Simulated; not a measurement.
# O6F2Cs6C2, a composed functional: a self-consistent calculation at fixed positions

Program: an electronic-structure code (development build), plane waves with its own PAW datasets. The cell is a known structure type with other elements put in, then strained and with its atoms displaced. It was generated, and needn't be a real material.

## Input

Lengths are in Å, energies in eV and positions fractional. Keys for the starting density, mixing and convergence are left out.

```yaml
crystal:
  lattice:
    - [3.996612, 2.419535, 6.123159]
    - [-3.997273, 2.42452, 6.121677]
    - [0.003986, -4.479971, 5.981877]
  atoms:
    - { symbol: O, position: [0.911091, 0.752335, 0.578759] }
    - { symbol: O, position: [0.580417, 0.921205, 0.761618] }
    - { symbol: O, position: [0.75396, 0.5962, 0.913599] }
    - { symbol: O, position: [0.090586, 0.240164, 0.423132] }
    - { symbol: O, position: [0.430169, 0.072087, 0.247614] }
    - { symbol: O, position: [0.240743, 0.411341, 0.081014] }
    - { symbol: F, position: [0.998781, 0.002103, 0.001493] }
    - { symbol: F, position: [0.50573, 0.49613, 0.494382] }
    - { symbol: Cs, position: [0.319728, 0.75754, 0.173516] }
    - { symbol: Cs, position: [0.176599, 0.322916, 0.761089] }
    - { symbol: Cs, position: [0.743967, 0.162171, 0.323901] }
    - { symbol: Cs, position: [0.674243, 0.261991, 0.816855] }
    - { symbol: Cs, position: [0.814593, 0.68861, 0.247947] }
    - { symbol: Cs, position: [0.249744, 0.79847, 0.681676] }
    - { symbol: C, position: [0.749561, 0.757939, 0.740047] }
    - { symbol: C, position: [0.250147, 0.255319, 0.242893] }
kpoints:
  mp_grid: { grid: [3, 3, 3], shift: [0.0, 0.5, 0.0] }
magnetization:
  spin_polarized: false
scf:
  occupations: { method: fermi_dirac }
  lower_state_search: "off"
hamiltonian:
  pseudopotentials: { kind: paw }
  xc:
    exchange: { pbe: { weight: 1.0, kappa: 0.611, mu: 0.176 } }
    correlation: { pbe: { weight: 1.0, beta: 0.0516 } }
basis:
  ecutwfc: 420
```

## Result

- Free energy: -39293.4183 eV per cell, -2455.8386 eV per atom (its zero depends on the PAW datasets)
- Energy extrapolated to zero smearing: -39293.4183 eV per cell
- Valence electrons: 112
- k-points at the start of the run: 14
- Spin: not polarised

Electrons near each atom are the smooth valence density's integral over a sphere (radii in Å: O 0.95, F 0.96, Cs 1.40, C 1.06). The spheres may overlap, only waves up to 11 Å⁻¹ are summed, and the values aren't ionic charges.

| Atom | Electrons |
|---|---|
| O 1 | 5.92 |
| O 2 | 5.85 |
| O 3 | 5.85 |
| O 4 | 5.80 |
| O 5 | 5.70 |
| O 6 | 5.93 |
| F 7 | 6.70 |
| F 8 | 6.70 |
| Cs 9 | 6.72 |
| Cs 10 | 6.71 |
| Cs 11 | 6.73 |
| Cs 12 | 6.72 |
| Cs 13 | 6.71 |
| Cs 14 | 6.71 |
| C 15 | 5.61 |
| C 16 | 5.27 |

Long-wave Fourier components of the smooth valence density, as its integral over the cell times exp(-iG·r), in electrons:

| h k l | d, Å | Re | Im |
|---|---|---|---|
| 0 1 0 | 6.512 | 1.02 | 1.08 |
| 1 0 0 | 6.508 | -0.63 | 0.69 |
| 0 0 1 | 6.366 | 0.83 | 0.14 |
| 1 1 1 | 6.072 | -1.45 | -0.27 |
| 1 1 0 | 5.609 | -6.45 | 1.43 |
| 1 0 1 | 5.458 | -4.48 | -0.58 |
| 0 1 1 | 5.453 | -4.60 | -2.19 |
| 1 -1 0 | 3.997 | 11.8 | 0.90 |
| 0 1 -1 | 3.988 | 11.3 | 1.80 |
| 1 0 -1 | 3.984 | 11.3 | -1.42 |
| 1 2 1 | 3.839 | 31.6 | -1.88 |
| 2 1 1 | 3.839 | 31.2 | 1.22 |
| 1 1 2 | 3.732 | 29.1 | -1.61 |
| 1 1 -1 | 3.414 | -1.32 | -0.69 |

This state isn't known to be the ground state.
